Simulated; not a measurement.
# Ge4Fe6Li, r2SCAN: a self-consistent calculation at fixed positions

Program: an electronic-structure code (development build), plane waves with its own PAW datasets. The cell is a crystal's, with a point defect. It was generated, and needn't be a real material.

## Input

Lengths are in Å, energies in eV and positions fractional. Keys for the starting density, mixing and convergence are left out.

```yaml
crystal:
  lattice:
    - [4.949621, -0.005078, 0.011575]
    - [-2.479208, 4.282717, 0.00302]
    - [0.017967, -2.840238, 6.424082]
  atoms:
    - { symbol: Ge, position: [0.315855, 0.654577, 0.994771] }
    - { symbol: Fe, position: [0.655539, 0.310631, 0.964404] }
    - { symbol: Li, position: [0.016935, 0.014104, 0.009897] }
    - { symbol: Ge, position: [0.593919, 0.671419, 0.287528] }
    - { symbol: Fe, position: [0.587723, 0.19571, 0.305139] }
    - { symbol: Fe, position: [0.102399, 0.680029, 0.310866] }
    - { symbol: Fe, position: [0.391526, 0.305481, 0.686512] }
    - { symbol: Fe, position: [0.863472, 0.277806, 0.689995] }
    - { symbol: Fe, position: [0.37603, 0.778381, 0.724916] }
    - { symbol: Ge, position: [0.133318, 0.237608, 0.356645] }
    - { symbol: Ge, position: [0.874826, 0.737787, 0.620589] }
kpoints:
  mp_grid: { grid: [4, 5, 3], shift: [0.0, 0.5, 0.0] }
magnetization:
  spin_polarized: false
scf:
  occupations: { method: gaussian, width: 0.0715 }
  lower_state_search: "off"
hamiltonian:
  pseudopotentials: { kind: paw }
  xc: r2scan
basis:
  ecutwfc: 500
```

## Result

- Free energy: -44325.4409 eV per cell, -4029.5855 eV per atom (its zero depends on the PAW datasets)
- Energy extrapolated to zero smearing: -44325.4177 eV per cell
- Valence electrons: 155
- k-points at the start of the run: 31
- Spin: not polarised

Electrons near each atom are the smooth valence density's integral over a sphere (radii in Å: Ge 1.40, Fe 1.40, Li 1.40). The spheres may overlap, only waves up to 11 Å⁻¹ are summed, and the values aren't ionic charges.

| Atom | Electrons |
|---|---|
| Ge 1 | 13.52 |
| Fe 2 | 16.10 |
| Li 3 | 3.02 |
| Ge 4 | 13.56 |
| Fe 5 | 16.20 |
| Fe 6 | 16.19 |
| Fe 7 | 16.24 |
| Fe 8 | 16.21 |
| Fe 9 | 16.38 |
| Ge 10 | 13.50 |
| Ge 11 | 13.44 |

Long-wave Fourier components of the smooth valence density, as the integral over the cell of the density times exp(-iG·r), in electrons:

| h k l | d, Å | Re | Im |
|---|---|---|---|
| 0 0 1 | 6.430 | -14.4 | 4.31 |
| 1 0 0 | 4.185 | -15.5 | -2.42 |
| 1 -1 0 | 4.185 | -18.1 | -4.90 |
| 0 1 -1 | 4.175 | -10.5 | 1.44 |
| 1 -1 1 | 3.922 | -17.3 | -0.14 |
| 0 1 0 | 3.918 | -19.7 | -6.27 |
| 1 0 -1 | 3.904 | -14.1 | 3.04 |
| 0 0 2 | 3.215 | -34.3 | 5.46 |
| 1 0 1 | 3.211 | -15.2 | -3.16 |
| 1 -1 -1 | 3.202 | -10.7 | 6.55 |
| 0 1 -2 | 3.195 | -7.93 | -0.33 |
| 0 1 1 | 2.872 | 0.71 | 0.40 |
| 1 -1 2 | 2.871 | 3.86 | -11.4 |
| 1 0 -2 | 2.857 | 0.51 | 6.91 |

This state isn't known to be the ground state. Spin polarisation was switched off, and a magnetic state may lie much lower.
